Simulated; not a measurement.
# Co2Sb2S2, r2SCANh: a self-consistent calculation at fixed positions

Program: an electronic-structure code (development build), plane waves with its own PAW datasets. The cell is strained, with displaced atoms. It was generated, and needn't be a real material.

## Input

Lengths are in Å, energies in eV and positions fractional. Keys for the starting density, mixing and convergence are left out.

```yaml
crystal:
  lattice:
    - [4.977712, 0.163183, 0.011865]
    - [0.195967, 5.971933, -0.114253]
    - [0.008785, -0.070442, 3.665041]
  atoms:
    - { symbol: Co, position: [0.280096, 0.999552, 0.979969], spin: 3.0 }
    - { symbol: Co, position: [0.730863, 0.503558, 0.483307], spin: 3.0 }
    - { symbol: Sb, position: [0.0427, 0.385914, 0.998682], spin: 0.0 }
    - { symbol: Sb, position: [0.954242, 0.876141, 0.503363], spin: 0.0 }
    - { symbol: S, position: [0.453418, 0.636475, 0.976521], spin: 0.0 }
    - { symbol: S, position: [0.553741, 0.127447, 0.521363], spin: 0.0 }
kpoints:
  mp_grid: { grid: [4, 3, 5], shift: [0, 0, 0] }
magnetization:
  spin_polarized: true
scf:
  occupations: { method: fermi_dirac }
hamiltonian:
  pseudopotentials: { kind: paw }
  xc: r2scanh
basis:
  ecutwfc: 500
```

## Result

- Free energy: -25071.8104 eV per cell, -4178.6351 eV per atom (its zero depends on the PAW datasets)
- Energy extrapolated to zero smearing: -25071.8083 eV per cell
- Valence electrons: 76
- k-points at the start of the run: 31
- Spin: collinear, with every site's spin moment under 0.01 μB

Electrons near each atom are the smooth valence density's integral over a sphere (radii in Å: Co 1.39, Sb 1.40, S 1.32). The spheres may overlap, only waves up to 11 Å⁻¹ are summed, and the values aren't ionic charges.

| Atom | Electrons |
|---|---|
| Co 1 | 16.91 |
| Co 2 | 16.95 |
| Sb 3 | 13.19 |
| Sb 4 | 13.20 |
| S 5 | 5.42 |
| S 6 | 5.42 |

Long-wave Fourier components of the smooth valence density, as the integral over the cell of the density times exp(-iG·r), in electrons:

| h k l | d, Å | Re | Im |
|---|---|---|---|
| 0 1 0 | 5.959 | -0.33 | 1.15 |
| 1 0 0 | 4.970 | 10.0 | 0.57 |
| 1 1 0 | 3.946 | -4.14 | -22.0 |
| 1 -1 0 | 3.699 | 1.03 | -22.0 |
| 0 0 1 | 3.663 | -0.04 | 1.55 |
| 0 1 -1 | 3.176 | 8.58 | -11.8 |
| 0 1 1 | 3.068 | 8.52 | -5.59 |
| 0 2 0 | 2.979 | 26.1 | 11.9 |
| 1 0 1 | 2.958 | 2.01 | -31.6 |
| 1 0 -1 | 2.939 | -3.68 | -30.3 |
| 1 1 -1 | 2.712 | -11.8 | -13.2 |
| 1 1 1 | 2.658 | -11.6 | -13.3 |
| 1 -1 1 | 2.641 | -12.4 | 12.6 |
| 1 2 0 | 2.633 | -1.46 | 18.9 |

This state isn't known to be the ground state. A hybrid can settle in a wrong state on a partly filled d or f shell, so these values are doubtful.
